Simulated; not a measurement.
# Mo2O6Mn2Sn2Ir2, a composed functional +U: a self-consistent calculation at fixed positions

Program: an electronic-structure code (development build), plane waves with its own PAW datasets. The cell is a stack of two films. It was generated, and needn't be a real material.

## Input

Lengths are in Å, energies in eV and positions fractional. Keys for the starting density, mixing and convergence are left out.

```yaml
crystal:
  lattice:
    - [4.506191, 0.002436, -0.012455]
    - [2.255204, 3.907974, -0.019618]
    - [-0.031902, -0.039606, 11.503305]
  atoms:
    - { symbol: Mo, position: [0.227798, 0.67762, 0.274475] }
    - { symbol: Mo, position: [0.551694, 0.008866, 0.062132] }
    - { symbol: O, position: [0.219783, 0.991492, 0.143496] }
    - { symbol: O, position: [0.268681, 0.324436, 0.375932] }
    - { symbol: O, position: [0.956984, 0.648461, 0.151817] }
    - { symbol: O, position: [0.55308, 0.663365, 0.371474] }
    - { symbol: O, position: [0.551404, 0.348369, 0.162616] }
    - { symbol: O, position: [0.887933, 0.994, 0.377779] }
    - { symbol: Mn, position: [0.129235, 0.955933, 0.510046] }
    - { symbol: Mn, position: [0.435353, 0.280807, 0.769349] }
    - { symbol: Sn, position: [0.43036, 0.314212, 0.571044] }
    - { symbol: Sn, position: [0.7858, 0.620191, 0.821901] }
    - { symbol: Ir, position: [0.788362, 0.636139, 0.628195] }
    - { symbol: Ir, position: [0.137633, 0.963136, 0.905593] }
kpoints:
  mp_grid: { grid: [5, 5, 2], shift: [0.0, 0.0, 0.0] }
magnetization:
  spin_polarized: false
scf:
  occupations: { method: fermi_dirac }
  lower_state_search: "off"
hamiltonian:
  pseudopotentials: { kind: paw }
  xc: { exchange: { rpbe: 0.7, b88: 0.3 }, correlation: pbesol }
  hubbard:
    projectors: all-electron-ortho-atomic
    sites:
      - { species: Ir, l: d, u_eff: 3.95 }
      - { species: Mn, l: d, u_eff: 4.99 }
basis:
  ecutwfc: 420
```

## Result

- Free energy: -57195.5545 eV per cell, -4085.3967 eV per atom (its zero depends on the PAW datasets)
- Energy extrapolated to zero smearing: -57195.4508 eV per cell
- Valence electrons: 156
- k-points at the start of the run: 26
- Spin: not polarised

Electrons near each atom are the smooth valence density's integral over a sphere (radii in Å: Mo 1.40, O 0.95, Mn 1.40, Sn 1.40, Ir 1.40). The spheres may overlap, only waves up to 11 Å⁻¹ are summed, and the values aren't ionic charges.

| Atom | Electrons |
|---|---|
| Mo 1 | 13.78 |
| Mo 2 | 13.00 |
| O 3 | 5.72 |
| O 4 | 5.60 |
| O 5 | 5.69 |
| O 6 | 5.63 |
| O 7 | 5.71 |
| O 8 | 5.70 |
| Mn 9 | 14.70 |
| Mn 10 | 14.52 |
| Sn 11 | 12.60 |
| Sn 12 | 12.80 |
| Ir 13 | 16.37 |
| Ir 14 | 16.02 |

Eigenvalues of the Hubbard occupation matrices (for one spin):

- Mn 9 3d: 0.08 0.20 0.77 0.90 0.93
- Mn 10 3d: 0.09 0.10 0.90 0.93 0.94
- Ir 13 5d: 0.82 0.83 0.84 0.87 0.89
- Ir 14 5d: 0.78 0.84 0.85 0.87 0.92

Long-wave Fourier components of the smooth valence density, as its integral over the cell times exp(-iG·r), in electrons:

| h k l | d, Å | Re | Im |
|---|---|---|---|
| 0 0 1 | 11.503 | -8.88 | 8.95 |
| 0 0 2 | 5.752 | -3.34 | -2.84 |
| 0 1 0 | 3.907 | 6.54 | 9.53 |
| 1 1 0 | 3.905 | -1.04 | 8.03 |
| 1 0 0 | 3.902 | -6.50 | -13.6 |
| 0 0 3 | 3.834 | -16.6 | 3.77 |
| 1 1 -1 | 3.707 | -12.7 | 12.9 |
| 0 1 -1 | 3.707 | 3.82 | 7.89 |
| 1 0 -1 | 3.696 | 11.4 | 5.50 |
| 1 0 1 | 3.693 | -16.2 | -0.35 |
| 0 1 1 | 3.692 | 21.4 | -6.08 |
| 1 1 1 | 3.689 | -0.90 | -21.1 |
| 1 1 -2 | 3.243 | -1.62 | -29.9 |
| 0 1 -2 | 3.242 | 33.0 | -8.27 |

This state isn't known to be the ground state.
